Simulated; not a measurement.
# O4Ga, r2SCAN: a self-consistent calculation at fixed positions

Program: an electronic-structure code (development build), plane waves with its own PAW datasets. The system is an isolated atom, molecule or cluster in a periodic box.

## Input

Lengths are in Å, energies in eV and positions fractional. Keys for the starting density, mixing and convergence are left out.

```yaml
crystal:
  lattice:
    - [13.333259, 0.0, 0.0]
    - [0.0, 13.333259, 0.0]
    - [0.0, 0.0, 13.333259]
  atoms:
    - { symbol: O, position: [0.535234079, 0.353314881, 0.519114614] }
    - { symbol: O, position: [0.488778448, 0.490987361, 0.358428692] }
    - { symbol: O, position: [0.535234079, 0.638705594, 0.519114614] }
    - { symbol: O, position: [0.35719321, 0.505028584, 0.522430656] }
    - { symbol: Ga, position: [0.5, 0.5, 0.5] }
kpoints:
  mp_grid: { grid: [1, 1, 1], shift: [0.0, 0.0, 0.0] }
magnetization:
  spin_polarized: false
scf:
  occupations: { method: fermi_dirac }
  lower_state_search: "off"
hamiltonian:
  pseudopotentials: { kind: paw }
  xc: r2scan
total_charge: -1
basis:
  ecutwfc: 500
```

## Result

- Free energy: -6052.9976 eV per cell, -1210.5995 eV per atom (its zero depends on the PAW datasets)
- Energy extrapolated to zero smearing: -6052.6958 eV per cell
- Valence electrons: 38
- k-points at the start of the run: 1
- Spin: not polarised

Electrons near each atom are the smooth valence density's integral over a sphere (radii in Å: O 0.95, Ga 1.40). The spheres may overlap, only waves up to 11 Å⁻¹ are summed, and the values aren't ionic charges.

| Atom | Electrons |
|---|---|
| O 1 | 5.32 |
| O 2 | 5.34 |
| O 3 | 5.36 |
| O 4 | 5.33 |
| Ga 5 | 12.58 |

Long-wave Fourier components of the smooth valence density, as its integral over the cell times exp(-iG·r), in electrons:

| h k l | d, Å | Re | Im |
|---|---|---|---|
| 0 0 1 | 13.333 | -34.7 | -2.47 |
| 0 1 0 | 13.333 | -32.4 | -0.34 |
| 1 0 0 | 13.333 | -34.5 | -2.58 |
| 0 1 1 | 9.428 | 29.1 | 3.18 |
| 0 1 -1 | 9.428 | 29.6 | -2.77 |
| 1 0 1 | 9.428 | 31.4 | 5.11 |
| 1 0 -1 | 9.428 | 31.4 | -0.44 |
| 1 1 0 | 9.428 | 29.4 | 3.95 |
| 1 -1 0 | 9.428 | 29.1 | 3.15 |
| 1 1 1 | 7.698 | -26.4 | -6.75 |
| 1 1 -1 | 7.698 | -26.6 | -0.34 |
| 1 -1 1 | 7.698 | -26.5 | -6.30 |
| 1 -1 -1 | 7.698 | -25.7 | 0.28 |
| 0 0 2 | 6.667 | 27.3 | 1.27 |

This state isn't known to be the ground state.
